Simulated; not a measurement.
# Ta4Ni2, LDA with spin-orbit coupling: a self-consistent calculation at fixed positions

Program: an electronic-structure code (development build), plane waves with its own PAW datasets. The cell is strained, with displaced atoms. It was generated, and needn't be a real material.

## Input

Lengths are in Å, energies in eV and positions fractional. Keys for the starting density, mixing and convergence are left out.

```yaml
crystal:
  lattice:
    - [-0.179371, 0.158313, 4.918641]
    - [3.142293, -2.90912, 2.24403]
    - [3.547544, 3.135001, -2.472746]
  atoms:
    - { symbol: Ta, position: [0.608189, 0.517818, 0.816653] }
    - { symbol: Ta, position: [0.166533, 0.149341, 0.52964] }
    - { symbol: Ta, position: [0.310152, 0.479219, 0.181304] }
    - { symbol: Ta, position: [0.835742, 0.832636, 0.485518] }
    - { symbol: Ni, position: [0.32083, 0.934402, 0.066851] }
    - { symbol: Ni, position: [0.760062, 0.972917, 0.021634] }
kpoints:
  mp_grid: { grid: [5, 4, 4], shift: [0.5, 0.5, 0.0] }
magnetization:
  noncollinear: true
  spin_orbit: true
scf:
  occupations: { method: fermi_dirac }
hamiltonian:
  pseudopotentials: { kind: paw_fr }
  xc: lda
basis:
  ecutwfc: 420
```

## Result

- Free energy: -50363.7357 eV per cell, -8393.9560 eV per atom (its zero depends on the PAW datasets)
- Energy extrapolated to zero smearing: -50363.6346 eV per cell
- Valence electrons: 88
- k-points at the start of the run: 40
- Spin: spinor wavefunctions, with every site's spin moment under 0.01 μB

Electrons near each atom are the smooth valence density's integral over a sphere (radii in Å: Ta 1.40, Ni 1.38). The spheres may overlap, only waves up to 11 Å⁻¹ are summed, and the values aren't ionic charges.

| Atom | Electrons |
|---|---|
| Ta 1 | 11.16 |
| Ta 2 | 11.17 |
| Ta 3 | 11.20 |
| Ta 4 | 11.31 |
| Ni 5 | 18.24 |
| Ni 6 | 18.11 |

Long-wave Fourier components of the smooth valence density, as its integral over the cell times exp(-iG·r), in electrons:

| h k l | d, Å | Re | Im |
|---|---|---|---|
| 0 0 1 | 4.707 | 19.2 | -7.70 |
| 0 1 0 | 4.374 | 21.5 | 9.35 |
| 1 0 -1 | 4.096 | -4.14 | 1.68 |
| 1 0 0 | 3.975 | -6.74 | -1.23 |
| 1 1 0 | 3.816 | -1.64 | 1.73 |
| 1 1 -1 | 3.719 | -2.12 | -1.31 |
| 0 1 1 | 3.332 | 14.6 | 0.20 |
| 0 1 -1 | 3.090 | 9.52 | 13.5 |
| 1 0 -2 | 2.615 | 20.7 | 4.00 |
| 1 -1 -1 | 2.570 | -18.6 | 0.36 |
| 1 1 1 | 2.538 | 10.8 | 4.03 |
| 1 0 1 | 2.522 | -20.6 | 1.71 |
| 1 -1 0 | 2.481 | 10.3 | 5.00 |
| 1 1 -2 | 2.453 | -6.78 | 0.25 |

This state isn't known to be the ground state.
